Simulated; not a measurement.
# S8Cr4K4, PBE with on-site exact exchange: a self-consistent calculation at fixed positions

Program: an electronic-structure code (development build), plane waves with its own PAW datasets. The cell is a known structure type with other elements put in, at an estimated volume. It was generated, and needn't be a real material.

## Input

Lengths are in Å, energies in eV and positions fractional. Keys for the starting density, mixing and convergence are left out.

```yaml
crystal:
  lattice:
    - [7.08907325, 11.3425164, 0.0]
    - [3.54453663, -5.6712582, 0.0]
    - [2.0779434, 0.0, -5.01659979]
  atoms:
    - { symbol: S, position: [0.153, 0.084, 0.9] }
    - { symbol: S, position: [0.653, 0.084, 0.9] }
    - { symbol: S, position: [0.458, 0.694, 0.6] }
    - { symbol: S, position: [0.958, 0.694, 0.6] }
    - { symbol: S, position: [0.347, 0.916, 0.1] }
    - { symbol: S, position: [0.847, 0.916, 0.1] }
    - { symbol: S, position: [0.042, 0.306, 0.4] }
    - { symbol: S, position: [0.542, 0.306, 0.4] }
    - { symbol: Cr, position: [0.496, 0.008, 0.75], spin: 3.0 }
    - { symbol: Cr, position: [0.996, 0.008, 0.75], spin: 3.0 }
    - { symbol: Cr, position: [0.004, 0.992, 0.25], spin: 3.0 }
    - { symbol: Cr, position: [0.504, 0.992, 0.25], spin: 3.0 }
    - { symbol: K, position: [0.1775, 0.645, 0.75] }
    - { symbol: K, position: [0.6775, 0.645, 0.75] }
    - { symbol: K, position: [0.3225, 0.355, 0.25] }
    - { symbol: K, position: [0.8225, 0.355, 0.25] }
kpoints:
  mp_grid: { grid: [2, 3, 4], shift: [0.0, 0.5, 0.0] }
magnetization:
  spin_polarized: true
scf:
  occupations: { method: fermi_dirac }
hamiltonian:
  pseudopotentials: { kind: paw }
  xc: pbe
  hubbard:
    projectors: all-electron-ortho-atomic
    sites: [{ species: Cr, l: d, exx: { coeff: 0.24 } }]
basis:
  ecutwfc: 420
```

## Result

- Free energy: -26869.9072 eV per cell, -1679.3692 eV per atom (its zero depends on the PAW datasets)
- Energy extrapolated to zero smearing: -26869.8354 eV per cell
- Valence electrons: 140
- k-points at the start of the run: 14
- Spin: collinear
- Total spin moment of the cell: about 12.0 μB

Electrons near each atom are the smooth valence density's integral over a sphere (radii in Å: S 1.32, Cr 1.40, K 1.40). The spheres may overlap, only waves up to 11 Å⁻¹ are summed, and the values aren't ionic charges. The spin moments are the program's own, from other spheres that don't overlap.

| Atom | Electrons | Spin moment, μB |
|---|---|---|
| S 1 | 5.45 | -0.14 |
| S 2 | 5.45 | -0.14 |
| S 3 | 5.45 | -0.14 |
| S 4 | 5.45 | -0.14 |
| S 5 | 5.45 | -0.14 |
| S 6 | 5.45 | -0.14 |
| S 7 | 5.45 | -0.14 |
| S 8 | 5.45 | -0.14 |
| Cr 9 | 13.68 | 2.78 |
| Cr 10 | 13.68 | 2.78 |
| Cr 11 | 13.68 | 2.78 |
| Cr 12 | 13.68 | 2.78 |
| K 13 | 7.82 | 0.01 |
| K 14 | 7.82 | 0.01 |
| K 15 | 7.82 | 0.01 |
| K 16 | 7.82 | 0.01 |

Long-wave Fourier components of the smooth valence density, as its integral over the cell times exp(-iG·r), in electrons:

| h k l | d, Å | Re | Im |
|---|---|---|---|
| 0 1 0 | 5.672 | 40.8 | 0.00 |
| 2 0 0 | 5.672 | 40.8 | 0.00 |
| 2 -1 0 | 5.671 | 48.1 | 0.00 |
| 0 1 1 | 4.587 | -6.21 | 0.00 |
| 2 0 1 | 4.587 | 6.21 | 0.00 |
| 2 -1 1 | 3.757 | -10.5 | 0.00 |
| 2 -1 -1 | 3.757 | 10.5 | 0.00 |
| 2 1 0 | 3.275 | 42.5 | 0.00 |
| 2 -2 0 | 3.274 | 54.4 | 0.00 |
| 4 -1 0 | 3.274 | 54.4 | 0.00 |
| 0 1 -1 | 3.260 | 30.3 | 0.00 |
| 2 0 -1 | 3.260 | -30.3 | 0.00 |
| 2 -2 -1 | 3.019 | 8.12 | 0.00 |
| 4 -1 1 | 3.019 | -8.12 | 0.00 |

This state isn't known to be the ground state.
